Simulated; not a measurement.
# Pb2Pd4Pr4, PBE: a self-consistent calculation at fixed positions

Program: an electronic-structure code (development build), plane waves with its own PAW datasets. The cell matches entry 1532872 of the Crystallography Open Database, at 1.043 times its volume per atom.

## Input

Lengths are in Å, energies in eV and positions fractional. Keys for the starting density, mixing and convergence are left out.

```yaml
crystal:
  lattice:
    - [7.989427, 0.0, 0.0]
    - [0.0, 7.989427, 0.0]
    - [0.0, 0.0, 3.890706]
  atoms:
    - { symbol: Pb, position: [0.0, 0.0, 0.0] }
    - { symbol: Pb, position: [0.5, 0.5, 0.0] }
    - { symbol: Pd, position: [0.377, 0.877, 0.0] }
    - { symbol: Pd, position: [0.123, 0.377, 0.0] }
    - { symbol: Pd, position: [0.623, 0.123, 0.0] }
    - { symbol: Pd, position: [0.877, 0.623, 0.0] }
    - { symbol: Pr, position: [0.1763, 0.6763, 0.5] }
    - { symbol: Pr, position: [0.3237, 0.1763, 0.5] }
    - { symbol: Pr, position: [0.8237, 0.3237, 0.5] }
    - { symbol: Pr, position: [0.6763, 0.8237, 0.5] }
kpoints:
  mp_grid: { grid: [3, 3, 5], shift: [0.5, 0.5, 0.5] }
magnetization:
  spin_polarized: false
scf:
  occupations: { method: fermi_dirac }
  lower_state_search: "off"
hamiltonian:
  pseudopotentials: { kind: paw }
  xc: pbe
basis:
  ecutwfc: 420
```

## Result

- Free energy: -79448.1450 eV per cell, -7944.8145 eV per atom (its zero depends on the PAW datasets)
- Energy extrapolated to zero smearing: -79447.2324 eV per cell
- Valence electrons: 152
- k-points at the start of the run: 9
- Spin: not polarised

Electrons near each atom are the smooth valence density's integral over a sphere (radii in Å: Pb 1.40, Pd 1.40, Pr 1.40). The spheres may overlap, only waves up to 11 Å⁻¹ are summed, and the values aren't ionic charges.

| Atom | Electrons |
|---|---|
| Pb 1 | 12.06 |
| Pb 2 | 12.06 |
| Pd 3 | 17.30 |
| Pd 4 | 17.30 |
| Pd 5 | 17.30 |
| Pd 6 | 17.30 |
| Pr 7 | 10.40 |
| Pr 8 | 10.40 |
| Pr 9 | 10.40 |
| Pr 10 | 10.40 |

Long-wave Fourier components of the smooth valence density, as its integral over the cell times exp(-iG·r), in electrons:

| h k l | d, Å | Re | Im |
|---|---|---|---|
| 1 1 0 | 5.649 | -17.4 | 0.00 |
| 1 -1 0 | 5.649 | -17.4 | 0.00 |
| 0 2 0 | 3.995 | 1.94 | 0.00 |
| 2 0 0 | 3.995 | 1.94 | 0.00 |
| 0 0 1 | 3.891 | 43.8 | 0.00 |
| 1 2 0 | 3.573 | 16.9 | 0.00 |
| 1 -2 0 | 3.573 | -16.9 | 0.00 |
| 2 1 0 | 3.573 | -16.9 | 0.00 |
| 2 -1 0 | 3.573 | 16.9 | 0.00 |
| 1 1 1 | 3.204 | -4.24 | 0.00 |
| 1 1 -1 | 3.204 | -4.24 | 0.00 |
| 1 -1 1 | 3.204 | -4.24 | 0.00 |
| 1 -1 -1 | 3.204 | -4.24 | 0.00 |
| 2 2 0 | 2.825 | 21.5 | 0.00 |

This state isn't known to be the ground state.
